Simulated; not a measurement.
# Li2CuO2, r2SCAN: a self-consistent calculation at fixed positions

Program: an electronic-structure code (development build), plane waves with its own PAW datasets. The cell matches entry 1006072 of the Crystallography Open Database, at 1.031 times its volume per atom.

## Input

Lengths are in Å, energies in eV and positions fractional. Keys for the starting density, mixing and convergence are left out.

```yaml
crystal:
  lattice:
    - [-1.84608235, 1.44485718, 4.73704949]
    - [1.84608235, -1.44485718, 4.73704949]
    - [1.84608235, 1.44485718, -4.73704949]
  atoms:
    - { symbol: Li, position: [0.2869, 0.7869, 0.5] }
    - { symbol: Li, position: [0.7131, 0.2131, 0.5] }
    - { symbol: Cu, position: [0.0, 0.5, 0.5] }
    - { symbol: O, position: [0.3577, 0.3577, 0.0] }
    - { symbol: O, position: [0.6423, 0.6423, 0.0] }
kpoints:
  mp_grid: { grid: [6, 5, 8], shift: [0.5, 0.5, 0.0] }
magnetization:
  spin_polarized: false
scf:
  occupations: { method: fermi_dirac }
  lower_state_search: "off"
hamiltonian:
  pseudopotentials: { kind: paw }
  xc: r2scan
basis:
  ecutwfc: 500
```

## Result

- Free energy: -8180.9190 eV per cell, -1636.1838 eV per atom (its zero depends on the PAW datasets)
- Energy extrapolated to zero smearing: -8180.8724 eV per cell
- Valence electrons: 37
- k-points at the start of the run: 120
- Spin: not polarised

Electrons near each atom are the smooth valence density's integral over a sphere (radii in Å: Li 1.40, Cu 1.40, O 0.95). The spheres may overlap, only waves up to 11 Å⁻¹ are summed, and the values aren't ionic charges.

| Atom | Electrons |
|---|---|
| Li 1 | 3.70 |
| Li 2 | 3.70 |
| Cu 3 | 18.92 |
| O 4 | 5.70 |
| O 5 | 5.70 |

Long-wave Fourier components of the smooth valence density, as its integral over the cell times exp(-iG·r), in electrons:

| h k l | d, Å | Re | Im |
|---|---|---|---|
| 1 1 -1 | 4.737 | 10.2 | 0.00 |
| 0 1 0 | 3.440 | -20.5 | 0.00 |
| 1 0 -1 | 3.440 | -20.5 | 0.00 |
| 0 1 -1 | 2.764 | 7.72 | 0.00 |
| 1 0 0 | 2.764 | 7.72 | 0.00 |
| 1 2 -1 | 2.400 | -8.24 | 0.00 |
| 2 1 -2 | 2.400 | -8.24 | 0.00 |
| 2 2 -2 | 2.369 | 8.12 | 0.00 |
| 0 0 1 | 2.276 | -8.65 | 0.00 |
| 1 -1 0 | 2.276 | -8.65 | 0.00 |
| 1 2 -2 | 2.132 | 20.0 | 0.00 |
| 2 1 -1 | 2.132 | 20.0 | 0.00 |
| 2 0 -1 | 2.051 | -10.3 | 0.00 |
| 0 2 -1 | 2.051 | -10.3 | 0.00 |

This state isn't known to be the ground state.
